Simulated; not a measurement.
# Eu6La4, PBE: a self-consistent calculation at fixed positions

Program: an electronic-structure code (development build), plane waves with its own PAW datasets. The cell is a known structure type with other elements put in, at an estimated volume. It was generated, and needn't be a real material.

## Input

Lengths are in Å, energies in eV and positions fractional. Keys for the starting density, mixing and convergence are left out.

```yaml
crystal:
  lattice:
    - [9.048555, 0.0, 0.0]
    - [0.0, 9.048555, 0.0]
    - [0.0, 0.0, 4.828534]
  atoms:
    - { symbol: Eu, position: [0.173, 0.673, 0.5] }
    - { symbol: Eu, position: [0.327, 0.173, 0.5] }
    - { symbol: Eu, position: [0.827, 0.327, 0.5] }
    - { symbol: Eu, position: [0.673, 0.827, 0.5] }
    - { symbol: La, position: [0.377, 0.877, 0.0] }
    - { symbol: La, position: [0.123, 0.377, 0.0] }
    - { symbol: La, position: [0.623, 0.123, 0.0] }
    - { symbol: La, position: [0.877, 0.623, 0.0] }
    - { symbol: Eu, position: [0.0, 0.0, 0.0] }
    - { symbol: Eu, position: [0.5, 0.5, 0.0] }
kpoints:
  mp_grid: { grid: [2, 2, 4], shift: [0.5, 0.5, 0.5] }
magnetization:
  spin_polarized: false
scf:
  occupations: { method: gaussian, width: 0.0653 }
  lower_state_search: "off"
hamiltonian:
  pseudopotentials: { kind: paw }
  xc: pbe
basis:
  ecutwfc: 420
```

## Result

- Free energy: -77554.5683 eV per cell, -7755.4568 eV per atom (its zero depends on the PAW datasets)
- Energy extrapolated to zero smearing: -77554.3857 eV per cell
- Valence electrons: 146
- k-points at the start of the run: 2
- Spin: not polarised

Electrons near each atom are the smooth valence density's integral over a sphere (radii in Å: Eu 1.40, La 1.40). The spheres may overlap, only waves up to 11 Å⁻¹ are summed, and the values aren't ionic charges.

| Atom | Electrons |
|---|---|
| Eu 1 | 14.71 |
| Eu 2 | 14.71 |
| Eu 3 | 14.71 |
| Eu 4 | 14.71 |
| La 5 | 8.32 |
| La 6 | 8.32 |
| La 7 | 8.32 |
| La 8 | 8.32 |
| Eu 9 | 14.70 |
| Eu 10 | 14.70 |

Long-wave Fourier components of the smooth valence density, as its integral over the cell times exp(-iG·r), in electrons:

| h k l | d, Å | Re | Im |
|---|---|---|---|
| 1 1 0 | 6.398 | -1.11 | 0.00 |
| 1 -1 0 | 6.398 | -1.11 | 0.00 |
| 0 0 1 | 4.829 | 2.24 | 0.00 |
| 0 2 0 | 4.524 | -2.69 | 0.00 |
| 2 0 0 | 4.524 | -2.69 | 0.00 |
| 1 2 0 | 4.047 | -18.2 | 0.00 |
| 1 -2 0 | 4.047 | 18.2 | 0.00 |
| 2 1 0 | 4.047 | 18.2 | 0.00 |
| 2 -1 0 | 4.047 | -18.2 | 0.00 |
| 1 1 1 | 3.854 | 21.5 | 0.00 |
| 1 1 -1 | 3.854 | 21.5 | 0.00 |
| 1 -1 1 | 3.854 | 21.5 | 0.00 |
| 1 -1 -1 | 3.854 | 21.5 | 0.00 |
| 0 2 1 | 3.301 | 44.7 | 0.00 |

A later search on this cell and these settings reached a state 17 meV per atom lower, so the state above isn't the ground state.
